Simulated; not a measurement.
# Cu2O6CH4, PBE: a self-consistent calculation at fixed positions

Program: an electronic-structure code (development build), plane waves with its own PAW datasets. The cell is a crystal's, with a point defect. It was generated, and needn't be a real material.

## Input

Lengths are in Å, energies in eV and positions fractional. Keys for the starting density, mixing and convergence are left out.

```yaml
crystal:
  lattice:
    - [3.195673, -0.003553, -0.052656]
    - [-0.006477, 5.783232, -0.110597]
    - [-1.568964, -0.130472, 6.762353]
  atoms:
    - { symbol: Cu, position: [0.531576, 0.49839, 0.493955] }
    - { symbol: Cu, position: [0.511053, 0.0013, 0.484182] }
    - { symbol: O, position: [0.120126, 0.743378, 0.451202] }
    - { symbol: O, position: [0.880934, 0.265309, 0.553762] }
    - { symbol: O, position: [0.422527, 0.437684, 0.232318] }
    - { symbol: O, position: [0.576398, 0.942526, 0.753396] }
    - { symbol: O, position: [0.576685, 0.554673, 0.773826] }
    - { symbol: O, position: [0.439787, 0.063507, 0.239972] }
    - { symbol: C, position: [0.405888, 0.246551, 0.165974] }
    - { symbol: H, position: [0.406275, 0.251681, 0.999927] }
    - { symbol: H, position: [0.623488, 0.755531, 0.99695] }
    - { symbol: H, position: [0.034354, 0.750639, 0.319786] }
    - { symbol: H, position: [0.984754, 0.23315, 0.691789] }
kpoints:
  mp_grid: { grid: [6, 3, 3], shift: [0.0, 0.5, 0.0] }
magnetization:
  spin_polarized: false
scf:
  occupations: { method: fermi_dirac }
  lower_state_search: "off"
hamiltonian:
  pseudopotentials: { kind: paw }
  xc: pbe
total_charge: -1
basis:
  ecutwfc: 420
```

## Result

- Free energy: -16950.6565 eV per cell, -1303.8967 eV per atom (its zero depends on the PAW datasets)
- Energy extrapolated to zero smearing: -16950.5707 eV per cell
- Valence electrons: 83
- k-points at the start of the run: 28
- Spin: not polarised

Electrons near each atom are the smooth valence density's integral over a sphere (radii in Å: Cu 1.40, O 0.95, C 1.06, H 0.66). The spheres may overlap, only waves up to 11 Å⁻¹ are summed, and the values aren't ionic charges.

| Atom | Electrons |
|---|---|
| Cu 1 | 19.98 |
| Cu 2 | 19.96 |
| O 3 | 5.96 |
| O 4 | 5.96 |
| O 5 | 6.20 |
| O 6 | 5.41 |
| O 7 | 5.38 |
| O 8 | 6.23 |
| C 9 | 6.29 |
| H 10 | 0.82 |
| H 11 | 0.44 |
| H 12 | 1.31 |
| H 13 | 1.07 |

Long-wave Fourier components of the smooth valence density, as its integral over the cell times exp(-iG·r), in electrons:

| h k l | d, Å | Re | Im |
|---|---|---|---|
| 0 0 1 | 6.732 | -41.3 | -4.91 |
| 0 1 0 | 5.780 | -0.64 | -3.87 |
| 0 1 -1 | 4.472 | 5.52 | -0.27 |
| 0 1 1 | 4.304 | -5.64 | -2.37 |
| 0 0 2 | 3.366 | 18.5 | 1.95 |
| 1 0 -1 | 3.118 | 29.8 | -8.51 |
| 1 0 0 | 3.101 | -40.2 | 2.86 |
| 0 1 -2 | 2.959 | 8.01 | 0.00 |
| 0 2 0 | 2.890 | 28.4 | 0.45 |
| 0 1 2 | 2.861 | -9.73 | 2.29 |
| 1 1 -1 | 2.752 | -15.9 | 0.47 |
| 1 -1 0 | 2.745 | -2.27 | -4.11 |
| 1 -1 -1 | 2.737 | 17.1 | 1.09 |
| 1 1 0 | 2.720 | 0.63 | 0.99 |

This state isn't known to be the ground state.
